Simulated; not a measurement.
# Tm2Si2Au2, PBE: a self-consistent calculation at fixed positions

Program: an electronic-structure code (development build), plane waves with its own PAW datasets. The cell is a known structure type with other elements put in, then strained and with its atoms displaced. It was generated, and needn't be a real material.

## Input

Lengths are in Å, energies in eV and positions fractional. Keys for the starting density, mixing and convergence are left out.

```yaml
crystal:
  lattice:
    - [2.093115, 3.562105, 0.188405]
    - [-2.270738, 3.664656, 0.142472]
    - [0.07698, 0.320148, 6.783291]
  atoms:
    - { symbol: Tm, position: [0.967656, 0.031519, 0.010236] }
    - { symbol: Tm, position: [0.015493, 0.008341, 0.512738] }
    - { symbol: Si, position: [0.324431, 0.342087, 0.279884] }
    - { symbol: Si, position: [0.341094, 0.315257, 0.696088] }
    - { symbol: Au, position: [0.660304, 0.688756, 0.208706] }
    - { symbol: Au, position: [0.649827, 0.661816, 0.776578] }
kpoints:
  mp_grid: { grid: [5, 5, 3], shift: [0.5, 0.0, 0.0] }
magnetization:
  spin_polarized: false
scf:
  occupations: { method: fermi_dirac }
  lower_state_search: "off"
hamiltonian:
  pseudopotentials: { kind: paw }
  xc: pbe
basis:
  ecutwfc: 420
```

## Result

- Free energy: -53396.1286 eV per cell, -8899.3548 eV per atom (its zero depends on the PAW datasets)
- Energy extrapolated to zero smearing: -53395.7660 eV per cell
- Valence electrons: 92
- k-points at the start of the run: 38
- Spin: not polarised

Electrons near each atom are the smooth valence density's integral over a sphere (radii in Å: Tm 1.40, Si 1.40, Au 1.40). The spheres may overlap, only waves up to 11 Å⁻¹ are summed, and the values aren't ionic charges.

| Atom | Electrons |
|---|---|
| Tm 1 | 21.13 |
| Tm 2 | 21.13 |
| Si 3 | 3.60 |
| Si 4 | 3.63 |
| Au 5 | 18.19 |
| Au 6 | 18.14 |

Long-wave Fourier components of the smooth valence density, as its integral over the cell times exp(-iG·r), in electrons:

| h k l | d, Å | Re | Im |
|---|---|---|---|
| 0 0 1 | 6.760 | 5.62 | 0.55 |
| 0 1 0 | 3.813 | 20.9 | 17.1 |
| 1 0 0 | 3.649 | 17.5 | 21.3 |
| 1 1 0 | 3.598 | 19.8 | -23.1 |
| 0 0 2 | 3.380 | 7.53 | -7.44 |
| 0 1 1 | 3.361 | -1.64 | 1.67 |
| 1 1 1 | 3.307 | -0.11 | -0.01 |
| 1 0 1 | 3.307 | -2.35 | 9.44 |
| 0 1 -1 | 3.283 | -2.92 | 4.53 |
| 1 0 -1 | 3.123 | -3.22 | 10.2 |
| 1 1 -1 | 3.060 | -3.77 | -4.83 |
| 1 1 2 | 2.587 | 36.3 | 10.6 |
| 1 0 2 | 2.569 | 40.2 | -15.8 |
| 0 1 2 | 2.565 | 37.8 | -22.5 |

This state isn't known to be the ground state.
